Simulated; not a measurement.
# S2, PBE: a self-consistent calculation at fixed positions

Program: an electronic-structure code (development build), plane waves with its own PAW datasets. The system is an isolated atom, molecule or cluster in a periodic box.

## Input

Lengths are in Å, energies in eV and positions fractional. Keys for the starting density, mixing and convergence are left out.

```yaml
crystal:
  lattice:
    - [8.398856, 0.0, 0.0]
    - [0.0, 7.976354, 0.0]
    - [0.0, 0.0, 9.416659]
  atoms:
    - { symbol: S, position: [0.882712, 0.671613, 0.537789] }
    - { symbol: S, position: [0.053715, 0.46267, 0.554577] }
kpoints:
  mp_grid: { grid: [1, 1, 1], shift: [0.0, 0.0, 0.0] }
magnetization:
  spin_polarized: false
scf:
  occupations: { method: fermi_dirac }
  lower_state_search: "off"
hamiltonian:
  pseudopotentials: { kind: paw }
  xc: pbe
basis:
  ecutwfc: 420
```

## Result

- Free energy: -1801.8529 eV per cell, -900.9264 eV per atom (its zero depends on the PAW datasets)
- Energy extrapolated to zero smearing: -1801.7143 eV per cell
- Valence electrons: 12
- k-points at the start of the run: 1
- Spin: not polarised

Electrons near each atom are the smooth valence density's integral over a sphere (radii in Å: S 1.32). The spheres may overlap, only waves up to 11 Å⁻¹ are summed, and the values aren't ionic charges.

| Atom | Electrons |
|---|---|
| S 1 | 4.94 |
| S 2 | 4.94 |

Long-wave Fourier components of the smooth valence density, as its integral over the cell times exp(-iG·r), in electrons:

| h k l | d, Å | Re | Im |
|---|---|---|---|
| 0 0 1 | 9.417 | -10.4 | 3.12 |
| 1 0 0 | 8.399 | 9.03 | 1.83 |
| 0 1 0 | 7.976 | -7.68 | 3.45 |
| 1 0 1 | 6.268 | -8.10 | 0.73 |
| 1 0 -1 | 6.268 | -7.62 | -4.07 |
| 0 1 1 | 6.086 | 6.03 | -5.20 |
| 0 1 -1 | 6.086 | 7.30 | -0.97 |
| 1 1 0 | 5.784 | -9.06 | 2.05 |
| 1 -1 0 | 5.784 | -2.92 | -2.09 |
| 1 1 1 | 4.928 | 7.42 | -4.18 |
| 1 1 -1 | 4.928 | 8.40 | 0.57 |
| 1 -1 1 | 4.928 | 2.70 | 0.93 |
| 1 -1 -1 | 4.928 | 2.26 | 2.92 |
| 0 0 2 | 4.708 | 6.89 | -4.52 |

This state isn't known to be the ground state.
